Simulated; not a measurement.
# Ni4H4Sn4Tb4, PBE: a self-consistent calculation at fixed positions

Program: an electronic-structure code (development build), plane waves with its own PAW datasets. The cell is a known structure type with other elements put in, then strained and with its atoms displaced. It was generated, and needn't be a real material.

## Input

Lengths are in Å, energies in eV and positions fractional. Keys for the starting density, mixing and convergence are left out.

```yaml
crystal:
  lattice:
    - [6.931203, -0.027003, 0.140632]
    - [-0.031509, 8.221328, 0.212889]
    - [0.085452, 0.110855, 4.153055]
  atoms:
    - { symbol: Ni, position: [0.781766, 0.894668, 0.270354] }
    - { symbol: Ni, position: [0.224063, 0.109087, 0.728073] }
    - { symbol: Ni, position: [0.740961, 0.408449, 0.722418] }
    - { symbol: Ni, position: [0.296657, 0.600807, 0.208021] }
    - { symbol: H, position: [0.428069, 0.058448, 0.751203] }
    - { symbol: H, position: [0.583762, 0.931442, 0.292126] }
    - { symbol: H, position: [0.052444, 0.577529, 0.294624] }
    - { symbol: H, position: [0.903593, 0.415842, 0.76952] }
    - { symbol: Sn, position: [0.67063, 0.56126, 0.235459] }
    - { symbol: Sn, position: [0.349769, 0.43221, 0.738818] }
    - { symbol: Sn, position: [0.797149, 0.080087, 0.802477] }
    - { symbol: Sn, position: [0.178376, 0.913616, 0.269667] }
    - { symbol: Tb, position: [0.00822, 0.306969, 0.200597] }
    - { symbol: Tb, position: [0.991614, 0.693756, 0.709454] }
    - { symbol: Tb, position: [0.500329, 0.7988, 0.719466] }
    - { symbol: Tb, position: [0.512842, 0.2065, 0.195032] }
kpoints:
  mp_grid: { grid: [3, 3, 4], shift: [0.5, 0.5, 0.5] }
magnetization:
  spin_polarized: false
scf:
  occupations: { method: fermi_dirac }
  lower_state_search: "off"
hamiltonian:
  pseudopotentials: { kind: paw }
  xc: pbe
basis:
  ecutwfc: 420
```

## Result

- Free energy: -87278.9877 eV per cell, -5454.9367 eV per atom (its zero depends on the PAW datasets)
- Energy extrapolated to zero smearing: -87277.3673 eV per cell
- Valence electrons: 208
- k-points at the start of the run: 18
- Spin: not polarised

Electrons near each atom are the smooth valence density's integral over a sphere (radii in Å: Ni 1.38, H 0.66, Sn 1.40, Tb 1.40). The spheres may overlap, only waves up to 11 Å⁻¹ are summed, and the values aren't ionic charges.

| Atom | Electrons |
|---|---|
| Ni 1 | 18.08 |
| Ni 2 | 17.85 |
| Ni 3 | 18.47 |
| Ni 4 | 17.90 |
| H 5 | 0.74 |
| H 6 | 0.79 |
| H 7 | 0.69 |
| H 8 | 1.13 |
| Sn 9 | 12.58 |
| Sn 10 | 12.56 |
| Sn 11 | 12.51 |
| Sn 12 | 12.47 |
| Tb 13 | 16.98 |
| Tb 14 | 17.03 |
| Tb 15 | 17.04 |
| Tb 16 | 17.06 |

Long-wave Fourier components of the smooth valence density, as its integral over the cell times exp(-iG·r), in electrons:

| h k l | d, Å | Re | Im |
|---|---|---|---|
| 0 1 0 | 8.213 | -4.86 | 0.35 |
| 1 0 0 | 6.927 | -3.93 | 3.84 |
| 1 -1 0 | 5.319 | 3.98 | -0.67 |
| 1 1 0 | 5.271 | 5.61 | -1.00 |
| 0 0 1 | 4.146 | 2.07 | 0.69 |
| 0 2 0 | 4.106 | -1.31 | 1.20 |
| 0 1 1 | 3.782 | 1.72 | -12.5 |
| 0 1 -1 | 3.625 | -6.79 | -11.3 |
| 1 0 1 | 3.624 | -3.33 | -1.04 |
| 1 -2 0 | 3.547 | 26.3 | 0.01 |
| 1 2 0 | 3.518 | -30.3 | 6.61 |
| 1 0 -1 | 3.495 | -1.77 | -0.65 |
| 2 0 0 | 3.463 | -21.9 | 4.47 |
| 1 1 1 | 3.367 | 23.4 | -0.17 |

This state isn't known to be the ground state.
